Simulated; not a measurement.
# Co2Ge6Mo2, r2SCANh: a self-consistent calculation at fixed positions

Program: an electronic-structure code (development build), plane waves with its own PAW datasets. The cell is a known structure type with other elements put in, at an estimated volume. It was generated, and needn't be a real material.

## Input

Lengths are in Å, energies in eV and positions fractional. Keys for the starting density, mixing and convergence are left out.

```yaml
crystal:
  lattice:
    - [3.773908, 0.0, 0.0]
    - [1.886954, -10.893434, 0.0]
    - [0.0, 0.0, -3.699423]
  atoms:
    - { symbol: Co, position: [0.205, 0.59, 0.75] }
    - { symbol: Co, position: [0.795, 0.41, 0.25] }
    - { symbol: Ge, position: [0.653, 0.694, 0.75] }
    - { symbol: Ge, position: [0.347, 0.306, 0.25] }
    - { symbol: Mo, position: [0.928, 0.144, 0.75] }
    - { symbol: Mo, position: [0.072, 0.856, 0.25] }
    - { symbol: Ge, position: [0.326, 0.348, 0.75] }
    - { symbol: Ge, position: [0.674, 0.652, 0.25] }
    - { symbol: Ge, position: [0.525, 0.95, 0.75] }
    - { symbol: Ge, position: [0.475, 0.05, 0.25] }
kpoints:
  mp_grid: { grid: [3, 1, 3], shift: [0, 0, 0] }
magnetization:
  spin_polarized: false
scf:
  occupations: { method: fermi_dirac }
hamiltonian:
  pseudopotentials: { kind: paw }
  xc: r2scanh
basis:
  ecutwfc: 500
```

## Result

The hybrid ran on the mesh above. Its free energy and density were then corrected to a 5×2×5 mesh, by adding the change that an r2SCAN run showed between the two meshes.

- Free energy: -45989.1792 eV per cell, -4598.9179 eV per atom (its zero depends on the PAW datasets)
- Valence electrons: 146
- k-points at the start of the run: 4
- Spin: not polarised

Electrons near each atom are the smooth valence density's integral over a sphere (radii in Å: Co 1.39, Ge 1.40, Mo 1.40). The spheres may overlap, only waves up to 11 Å⁻¹ are summed, and the values aren't ionic charges.

| Atom | Electrons |
|---|---|
| Co 1 | 16.91 |
| Co 2 | 16.91 |
| Ge 3 | 14.63 |
| Ge 4 | 14.63 |
| Mo 5 | 12.37 |
| Mo 6 | 12.37 |
| Ge 7 | 14.35 |
| Ge 8 | 14.35 |
| Ge 9 | 13.66 |
| Ge 10 | 13.66 |

Long-wave Fourier components of the smooth valence density, as its integral over the cell times exp(-iG·r), in electrons:

| h k l | d, Å | Re | Im |
|---|---|---|---|
| 0 1 0 | 10.893 | -10.8 | 0.00 |
| 0 2 0 | 5.447 | 0.75 | 0.00 |
| 1 0 0 | 3.719 | -19.0 | 0.00 |
| 1 1 0 | 3.719 | -19.0 | 0.00 |
| 0 3 0 | 3.631 | 38.6 | 0.00 |
| 0 1 1 | 3.503 | -9.70 | 0.00 |
| 0 1 -1 | 3.503 | 9.70 | 0.00 |
| 1 2 0 | 3.349 | 5.54 | 0.00 |
| 1 -1 0 | 3.349 | 5.54 | 0.00 |
| 0 2 1 | 3.060 | 21.2 | 0.00 |
| 0 2 -1 | 3.060 | -21.2 | 0.00 |
| 1 3 0 | 2.853 | -12.8 | 0.00 |
| 1 -2 0 | 2.853 | -12.8 | 0.00 |
| 0 4 0 | 2.723 | -33.6 | 0.00 |

This state isn't known to be the ground state.
